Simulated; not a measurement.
# NSe2Cl6Ge, BLYP: a self-consistent calculation at fixed positions

Program: an electronic-structure code (development build), plane waves with its own PAW datasets. The cell is a known structure type with other elements put in, at an estimated volume. It was generated, and needn't be a real material.

## Input

Lengths are in Å, energies in eV and positions fractional. Keys for the starting density, mixing and convergence are left out.

```yaml
crystal:
  lattice:
    - [0.0, 0.0, 7.134449]
    - [4.691884, -4.024354, 3.567224]
    - [4.691884, 4.024354, -3.567224]
  atoms:
    - { symbol: "N", position: [0.0, 0.5, 0.5] }
    - { symbol: Se, position: [0.1834, 0.3166, 0.6834] }
    - { symbol: Se, position: [0.8166, 0.6834, 0.3166] }
    - { symbol: Cl, position: [0.2947, 0.7053, 0.2947] }
    - { symbol: Cl, position: [0.7053, 0.2947, 0.7053] }
    - { symbol: Ge, position: [0.0, 0.0, 0.0] }
    - { symbol: Cl, position: [0.2389, 0.1778, 0.1778] }
    - { symbol: Cl, position: [0.2389, 0.8222, 0.8222] }
    - { symbol: Cl, position: [0.7611, 0.1778, 0.1778] }
    - { symbol: Cl, position: [0.7611, 0.8222, 0.8222] }
kpoints:
  mp_grid: { grid: [4, 3, 3], shift: [0.0, 0.0, 0.0] }
magnetization:
  spin_polarized: false
scf:
  occupations: { method: fermi_dirac, width: 0.0101 }
  lower_state_search: "off"
hamiltonian:
  pseudopotentials: { kind: paw }
  xc: blyp
basis:
  ecutwfc: 420
```

## Result

- Free energy: -22157.6751 eV per cell, -2215.7675 eV per atom (its zero depends on the PAW datasets)
- Energy extrapolated to zero smearing: -22157.6730 eV per cell
- Valence electrons: 93
- k-points at the start of the run: 14
- Spin: not polarised

Electrons near each atom are the smooth valence density's integral over a sphere (radii in Å: N 1.02, Se 1.40, Cl 1.28, Ge 1.40). The spheres may overlap, only waves up to 11 Å⁻¹ are summed, and the values aren't ionic charges.

| Atom | Electrons |
|---|---|
| N 1 | 6.05 |
| Se 2 | 15.93 |
| Se 3 | 15.93 |
| Cl 4 | 6.12 |
| Cl 5 | 6.12 |
| Ge 6 | 12.91 |
| Cl 7 | 6.15 |
| Cl 8 | 6.15 |
| Cl 9 | 6.15 |
| Cl 10 | 6.15 |

Long-wave Fourier components of the smooth valence density, as its integral over the cell times exp(-iG·r), in electrons:

| h k l | d, Å | Re | Im |
|---|---|---|---|
| 0 0 1 | 6.109 | 3.50 | 0.00 |
| 0 1 0 | 6.109 | 3.50 | 0.00 |
| 1 1 0 | 5.679 | -7.82 | 0.00 |
| 1 0 -1 | 5.679 | -7.82 | 0.00 |
| 1 0 0 | 5.339 | 25.8 | 0.00 |
| 1 1 -1 | 5.339 | 25.8 | 0.00 |
| 0 1 1 | 4.692 | 39.3 | 0.00 |
| 0 1 -1 | 4.024 | 8.98 | 0.00 |
| 2 1 -1 | 3.567 | 29.1 | 0.00 |
| 1 1 1 | 3.524 | 20.4 | 0.00 |
| 1 -1 -1 | 3.524 | 20.4 | 0.00 |
| 1 0 -2 | 3.524 | 20.4 | 0.00 |
| 1 2 0 | 3.524 | 20.4 | 0.00 |
| 1 0 1 | 3.284 | 15.3 | 0.00 |

This state isn't known to be the ground state.
